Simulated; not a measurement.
# Si8Ta8Rh8, a composed functional: a self-consistent calculation at fixed positions

Program: an electronic-structure code (development build), plane waves with its own PAW datasets. The cell is a slab in vacuum. It was generated, and needn't be a real material.

## Input

Lengths are in Å, energies in eV and positions fractional. Keys for the starting density, mixing and convergence are left out.

```yaml
crystal:
  lattice:
    - [6.250265, 0.0, 0.0]
    - [-0.424983, -7.153502, 0.0]
    - [0.0, 0.0, 22.85293384]
  atoms:
    - { symbol: Si, position: [0.738211, 0.647713, 0.4549854] }
    - { symbol: Si, position: [0.787345, 0.671445, 0.62422663] }
    - { symbol: Si, position: [0.703023, 0.15166, 0.37344681] }
    - { symbol: Si, position: [0.715133, 0.144466, 0.53427891] }
    - { symbol: Si, position: [0.284407, 0.876669, 0.45691899] }
    - { symbol: Si, position: [0.305321, 0.912432, 0.62022616] }
    - { symbol: Si, position: [0.193969, 0.358647, 0.37522505] }
    - { symbol: Si, position: [0.225267, 0.402498, 0.53042466] }
    - { symbol: Ta, position: [0.042686, 0.196194, 0.46547892] }
    - { symbol: Ta, position: [0.051248, 0.21267, 0.61715327] }
    - { symbol: Ta, position: [0.494338, 0.659882, 0.3772942] }
    - { symbol: Ta, position: [0.486789, 0.693321, 0.53815296] }
    - { symbol: Ta, position: [0.512754, 0.364922, 0.45006649] }
    - { symbol: Ta, position: [0.537848, 0.347338, 0.61491581] }
    - { symbol: Ta, position: [0.9993, 0.83937, 0.37746403] }
    - { symbol: Ta, position: [0.985793, 0.851141, 0.54381667] }
    - { symbol: Rh, position: [0.120256, 0.565875, 0.45285684] }
    - { symbol: Rh, position: [0.126364, 0.593888, 0.62805651] }
    - { symbol: Rh, position: [0.331552, 0.078634, 0.37194349] }
    - { symbol: Rh, position: [0.357306, 0.100112, 0.5298078] }
    - { symbol: Rh, position: [0.630787, 0.974085, 0.4493095] }
    - { symbol: Rh, position: [0.659574, 0.979483, 0.61289159] }
    - { symbol: Rh, position: [0.867224, 0.445078, 0.37836953] }
    - { symbol: Rh, position: [0.834253, 0.467146, 0.53575709] }
kpoints:
  mp_grid: { grid: [3, 3, 1], shift: [0.5, 0.0, 0.0] }
magnetization:
  spin_polarized: false
scf:
  occupations: { method: fermi_dirac }
  lower_state_search: "off"
hamiltonian:
  pseudopotentials: { kind: paw }
  xc: { exchange: r2scan, correlation: pbe }
efield:
  axis: 3
  dipole_correction: true
  amplitude: 0.19
basis:
  ecutwfc: 500
```

## Result

- Free energy: -135965.2591 eV per cell, -5665.2191 eV per atom (its zero depends on the PAW datasets)
- Energy extrapolated to zero smearing: -135964.9764 eV per cell
- Valence electrons: 272
- k-points at the start of the run: 5
- Spin: not polarised

Electrons near each atom are the smooth valence density's integral over a sphere (radii in Å: Si 1.40, Ta 1.40, Rh 1.40). The spheres may overlap, only waves up to 11 Å⁻¹ are summed, and the values aren't ionic charges.

| Atom | Electrons |
|---|---|
| Si 1 | 4.50 |
| Si 2 | 3.87 |
| Si 3 | 3.94 |
| Si 4 | 4.61 |
| Si 5 | 4.38 |
| Si 6 | 3.75 |
| Si 7 | 4.24 |
| Si 8 | 4.47 |
| Ta 9 | 11.48 |
| Ta 10 | 10.97 |
| Ta 11 | 11.17 |
| Ta 12 | 11.27 |
| Ta 13 | 11.49 |
| Ta 14 | 10.99 |
| Ta 15 | 11.00 |
| Ta 16 | 11.19 |
| Rh 17 | 16.99 |
| Rh 18 | 16.38 |
| Rh 19 | 16.62 |
| Rh 20 | 17.01 |
| Rh 21 | 16.95 |
| Rh 22 | 16.79 |
| Rh 23 | 16.80 |
| Rh 24 | 16.80 |

Long-wave Fourier components of the smooth valence density, as its integral over the cell times exp(-iG·r), in electrons:

| h k l | d, Å | Re | Im |
|---|---|---|---|
| 0 0 1 | 22.853 | -227 | -5.72 |
| 0 0 2 | 11.427 | 118 | 7.39 |
| 0 0 3 | 7.618 | -6.97 | -4.50 |
| 0 1 0 | 7.154 | -4.11 | -6.36 |
| 0 1 1 | 6.827 | 3.67 | 5.96 |
| 0 1 -1 | 6.827 | 2.63 | 5.94 |
| 1 0 0 | 6.239 | 2.28 | -1.05 |
| 0 1 2 | 6.063 | -1.85 | -6.69 |
| 0 1 -2 | 6.063 | -0.15 | -2.98 |
| 1 0 1 | 6.019 | -3.33 | 1.74 |
| 1 0 -1 | 6.019 | 1.98 | -1.93 |
| 0 0 4 | 5.713 | -53.8 | 0.06 |
| 1 0 2 | 5.476 | 1.79 | 0.30 |
| 1 0 -2 | 5.476 | -7.34 | 4.00 |

This state isn't known to be the ground state.
